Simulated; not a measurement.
# TlCs2Sb6Pb, PBE: a self-consistent calculation at fixed positions

Program: an electronic-structure code (development build), plane waves with its own PAW datasets. The cell is a known structure type with other elements put in, then strained and with its atoms displaced. It was generated, and needn't be a real material.

## Input

Lengths are in Å, energies in eV and positions fractional. Keys for the starting density, mixing and convergence are left out.

```yaml
crystal:
  lattice:
    - [0.10649, 5.627231, 5.556498]
    - [5.637889, 0.149188, 5.5138]
    - [5.699714, 5.646358, 0.087363]
  atoms:
    - { symbol: Tl, position: [0.500815, 0.491249, 0.502718] }
    - { symbol: Cs, position: [0.246113, 0.25104, 0.257727] }
    - { symbol: Cs, position: [0.761574, 0.747019, 0.753382] }
    - { symbol: Sb, position: [0.763137, 0.231137, 0.226383] }
    - { symbol: Sb, position: [0.238871, 0.766449, 0.225562] }
    - { symbol: Sb, position: [0.224497, 0.772671, 0.759284] }
    - { symbol: Sb, position: [0.773015, 0.234831, 0.765877] }
    - { symbol: Sb, position: [0.224083, 0.217704, 0.786159] }
    - { symbol: Sb, position: [0.770499, 0.761596, 0.234664] }
    - { symbol: Pb, position: [0.99968, 0.000679, 0.019275] }
kpoints:
  mp_grid: { grid: [3, 3, 3], shift: [0.5, 0.0, 0.0] }
magnetization:
  spin_polarized: false
scf:
  occupations: { method: fermi_dirac }
  lower_state_search: "off"
hamiltonian:
  pseudopotentials: { kind: paw }
  xc: pbe
basis:
  ecutwfc: 420
```

## Result

- Free energy: -73590.5599 eV per cell, -7359.0560 eV per atom (its zero depends on the PAW datasets)
- Energy extrapolated to zero smearing: -73590.3914 eV per cell
- Valence electrons: 135
- k-points at the start of the run: 14
- Spin: not polarised

Electrons near each atom are the smooth valence density's integral over a sphere (radii in Å: Tl 1.40, Cs 1.40, Sb 1.40, Pb 1.40). The spheres may overlap, only waves up to 11 Å⁻¹ are summed, and the values aren't ionic charges.

| Atom | Electrons |
|---|---|
| Tl 1 | 11.36 |
| Cs 2 | 6.70 |
| Cs 3 | 6.70 |
| Sb 4 | 13.19 |
| Sb 5 | 13.17 |
| Sb 6 | 13.02 |
| Sb 7 | 13.06 |
| Sb 8 | 13.20 |
| Sb 9 | 13.10 |
| Pb 10 | 12.86 |

Long-wave Fourier components of the smooth valence density, as its integral over the cell times exp(-iG·r), in electrons:

| h k l | d, Å | Re | Im |
|---|---|---|---|
| 1 1 1 | 6.547 | 10.1 | -1.61 |
| 0 0 1 | 6.410 | 10.7 | -1.33 |
| 1 0 0 | 6.384 | 11.2 | 0.15 |
| 0 1 0 | 6.317 | 10.2 | -0.47 |
| 0 1 1 | 5.614 | 34.9 | -0.89 |
| 1 0 1 | 5.559 | 34.7 | 0.32 |
| 1 1 0 | 5.490 | 35.2 | -1.62 |
| 1 1 2 | 4.011 | 7.00 | -6.77 |
| 2 1 1 | 3.953 | 6.98 | 1.17 |
| 1 2 1 | 3.940 | 7.09 | -4.19 |
| 1 0 -1 | 3.910 | 7.14 | -1.58 |
| 1 -1 0 | 3.892 | 6.70 | -2.11 |
| 0 1 -1 | 3.861 | 7.06 | -1.14 |
| 1 2 2 | 3.418 | -1.22 | -3.26 |

This state isn't known to be the ground state.
